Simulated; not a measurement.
# YRbS2, a composed functional: a self-consistent calculation at fixed positions

Program: an electronic-structure code (development build), plane waves with its own PAW datasets. The cell is strained, with displaced atoms. It was generated, and needn't be a real material.

## Input

Lengths are in Å, energies in eV and positions fractional. Keys for the starting density, mixing and convergence are left out.

```yaml
crystal:
  lattice:
    - [4.259784, 0.040693, 0.063038]
    - [-2.094651, 3.318369, -0.022407]
    - [-1.999549, 1.112353, 7.166857]
  atoms:
    - { symbol: "Y", position: [0.510318, 0.513102, 0.49947] }
    - { symbol: Rb, position: [0.992323, 0.987002, 0.007073] }
    - { symbol: S, position: [0.229758, 0.752766, 0.700563] }
    - { symbol: S, position: [0.758412, 0.220508, 0.302451] }
kpoints:
  mp_grid: { grid: [3, 3, 2], shift: [0, 0, 0] }
magnetization:
  spin_polarized: false
scf:
  occupations: { method: cold, width: 0.0111 }
hamiltonian:
  pseudopotentials: { kind: paw }
  xc: { exchange: pbe, correlation: pbe, exx: { coeff: 0.214 } }
basis:
  ecutwfc: 420
```

## Result

The hybrid ran on the mesh above. Its free energy and density were then corrected to a 5×6×3 mesh, by adding the change that a PBE run showed between the two meshes.

- Free energy: -8932.9489 eV per cell, -2233.2372 eV per atom (its zero depends on the PAW datasets)
- Valence electrons: 32
- k-points at the start of the run: 10
- Spin: not polarised

Electrons near each atom are the smooth valence density's integral over a sphere (radii in Å: Y 1.40, Rb 1.40, S 1.32). The spheres may overlap, only waves up to 11 Å⁻¹ are summed, and the values aren't ionic charges.

| Atom | Electrons |
|---|---|
| Y 1 | 8.82 |
| Rb 2 | 7.52 |
| S 3 | 5.44 |
| S 4 | 5.47 |

Long-wave Fourier components of the smooth valence density, as the integral over the cell of the density times exp(-iG·r), in electrons:

| h k l | d, Å | Re | Im |
|---|---|---|---|
| 0 0 1 | 7.193 | -5.05 | -0.32 |
| 0 0 2 | 3.596 | 5.66 | -0.30 |
| 1 0 0 | 3.590 | -0.46 | 0.68 |
| 1 -1 -1 | 3.497 | -0.18 | -0.07 |
| 1 0 -1 | 3.404 | 4.30 | -0.27 |
| 1 -1 0 | 3.402 | 4.26 | 0.25 |
| 0 1 0 | 3.296 | -0.33 | 0.91 |
| 0 1 1 | 3.194 | 4.24 | -0.72 |
| 1 0 1 | 3.049 | 14.8 | -0.17 |
| 1 -1 -2 | 2.938 | 13.9 | 0.15 |
| 0 1 -1 | 2.832 | 13.1 | 0.50 |
| 1 -1 1 | 2.777 | 1.27 | -0.52 |
| 1 0 -2 | 2.736 | 1.36 | 0.97 |
| 0 1 2 | 2.647 | 1.12 | 0.48 |

This state isn't known to be the ground state.
